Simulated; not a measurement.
# Os3ScGa2, PBEsol: a self-consistent calculation at fixed positions

Program: an electronic-structure code (development build), plane waves with its own PAW datasets. The cell is a known structure type with other elements put in, at an estimated volume. It was generated, and needn't be a real material.

## Input

Lengths are in Å, energies in eV and positions fractional. Keys for the starting density, mixing and convergence are left out.

```yaml
crystal:
  lattice:
    - [4.469222, 7.740918, 0.0]
    - [-4.469222, 7.740918, 0.0]
    - [0.0, 0.0, 4.120833]
  atoms:
    - { symbol: Os, position: [0.5, 0.5, 0.5] }
    - { symbol: Os, position: [0.5, 0.0, 0.5] }
    - { symbol: Os, position: [0.0, 0.5, 0.5] }
    - { symbol: Sc, position: [0.0, 0.0, 0.0] }
    - { symbol: Ga, position: [0.3333, 0.3334, 0.0] }
    - { symbol: Ga, position: [0.6666, 0.6667, 0.0] }
kpoints:
  mp_grid: { grid: [3, 3, 5], shift: [0.0, 0.0, 0.5] }
magnetization:
  spin_polarized: false
scf:
  occupations: { method: methfessel_paxton, width: 0.1007 }
  lower_state_search: "off"
hamiltonian:
  pseudopotentials: { kind: paw }
  xc: pbesol
basis:
  ecutwfc: 420
```

## Result

- Free energy: -43323.6488 eV per cell, -7220.6081 eV per atom (its zero depends on the PAW datasets)
- Energy extrapolated to zero smearing: -43323.6467 eV per cell
- Valence electrons: 85
- k-points at the start of the run: 12
- Spin: not polarised

Electrons near each atom are the smooth valence density's integral over a sphere (radii in Å: Os 1.40, Sc 1.40, Ga 1.40). The spheres may overlap, only waves up to 11 Å⁻¹ are summed, and the values aren't ionic charges.

| Atom | Electrons |
|---|---|
| Os 1 | 14.11 |
| Os 2 | 14.11 |
| Os 3 | 14.11 |
| Sc 4 | 9.04 |
| Ga 5 | 11.43 |
| Ga 6 | 11.43 |

Long-wave Fourier components of the smooth valence density, as its integral over the cell times exp(-iG·r), in electrons:

| h k l | d, Å | Re | Im |
|---|---|---|---|
| 0 1 0 | 7.741 | -17.1 | 0.00 |
| 1 0 0 | 7.741 | -17.1 | 0.00 |
| 1 1 0 | 7.741 | -17.1 | 0.00 |
| 1 -1 0 | 4.469 | 17.1 | 0.01 |
| 1 2 0 | 4.469 | 17.1 | -0.01 |
| 2 1 0 | 4.469 | 17.1 | 0.01 |
| 0 0 1 | 4.121 | -6.74 | 0.00 |
| 0 2 0 | 3.870 | 30.6 | 0.01 |
| 2 0 0 | 3.870 | 30.6 | -0.01 |
| 2 2 0 | 3.870 | 30.6 | 0.00 |
| 0 1 1 | 3.638 | 7.71 | 0.00 |
| 0 1 -1 | 3.638 | 7.71 | 0.00 |
| 1 0 1 | 3.638 | 7.71 | 0.00 |
| 1 0 -1 | 3.638 | 7.71 | 0.00 |

This state isn't known to be the ground state.
